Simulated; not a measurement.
# O3FeLa, a composed functional: a self-consistent calculation at fixed positions

Program: an electronic-structure code (development build), plane waves with its own PAW datasets. The cell is a known structure type with other elements put in, at an estimated volume. It was generated, and needn't be a real material.

## Input

Lengths are in Å, energies in eV and positions fractional. Keys for the starting density, mixing and convergence are left out.

```yaml
crystal:
  lattice:
    - [3.75465755, 0.0, 0.0]
    - [0.0, 3.75465755, 0.0]
    - [0.0, 0.0, 3.75465755]
  atoms:
    - { symbol: O, position: [0.5, 0.0, 0.0], spin: 0.0 }
    - { symbol: O, position: [0.0, 0.5, 0.0], spin: 0.0 }
    - { symbol: O, position: [0.0, 0.0, 0.5], spin: 0.0 }
    - { symbol: Fe, position: [0.0, 0.0, 0.0], spin: 4.0 }
    - { symbol: La, position: [0.5, 0.5, 0.5], spin: 0.0 }
kpoints:
  mp_grid: { grid: [3, 3, 3], shift: [0, 0, 0] }
magnetization:
  spin_polarized: true
scf:
  occupations: { method: fermi_dirac }
hamiltonian:
  pseudopotentials: { kind: paw }
  xc:
    exchange: pbe
    correlation: pbe
    exx: [{ coeff: 0.323, omega: 0.949 }, { coeff: 0.038 }]
basis:
  ecutwfc: 420
```

## Result

The hybrid ran on the mesh above. Its free energy and density were then corrected to a 5×5×5 mesh, by adding the change that a PBE run showed between the two meshes.

- Free energy: -12439.6257 eV per cell, -2487.9251 eV per atom (its zero depends on the PAW datasets)
- Valence electrons: 45
- Spin: collinear
- Total spin moment of the cell: about 2.5 μB

Electrons near each atom are the smooth valence density's integral over a sphere (radii in Å: O 0.95, Fe 1.40, La 1.40). The spheres may overlap, only waves up to 11 Å⁻¹ are summed, and the values aren't ionic charges. The spin moments are the program's own, from other spheres that don't overlap.

| Atom | Electrons | Spin moment, μB |
|---|---|---|
| O 1 | 5.81 | 0.00 |
| O 2 | 5.81 | 0.00 |
| O 3 | 5.81 | 0.00 |
| Fe 4 | 17.38 | 2.61 |
| La 5 | 8.15 | 0.00 |

Long-wave Fourier components of the smooth valence density, as the integral over the cell of the density times exp(-iG·r), in electrons:

| h k l | d, Å | Re | Im |
|---|---|---|---|
| 0 0 1 | 3.755 | 12.1 | 0.00 |
| 0 1 0 | 3.755 | 12.1 | 0.00 |
| 1 0 0 | 3.755 | 12.1 | 0.00 |
| 0 1 1 | 2.655 | 9.57 | 0.00 |
| 0 1 -1 | 2.655 | 9.46 | 0.00 |
| 1 0 1 | 2.655 | 9.57 | 0.00 |
| 1 0 -1 | 2.655 | 9.46 | 0.00 |
| 1 1 0 | 2.655 | 9.46 | 0.00 |
| 1 -1 0 | 2.655 | 9.57 | 0.00 |
| 1 1 1 | 2.168 | -2.99 | 0.00 |
| 1 1 -1 | 2.168 | -3.11 | 0.00 |
| 1 -1 1 | 2.168 | -2.99 | 0.00 |
| 1 -1 -1 | 2.168 | -2.99 | 0.00 |
| 0 0 2 | 1.877 | 17.2 | 0.00 |

This state isn't known to be the ground state. The atoms' spin moments are those before the correction to the finer mesh. A hybrid can settle in a wrong state on a partly filled d or f shell, so these values are doubtful.
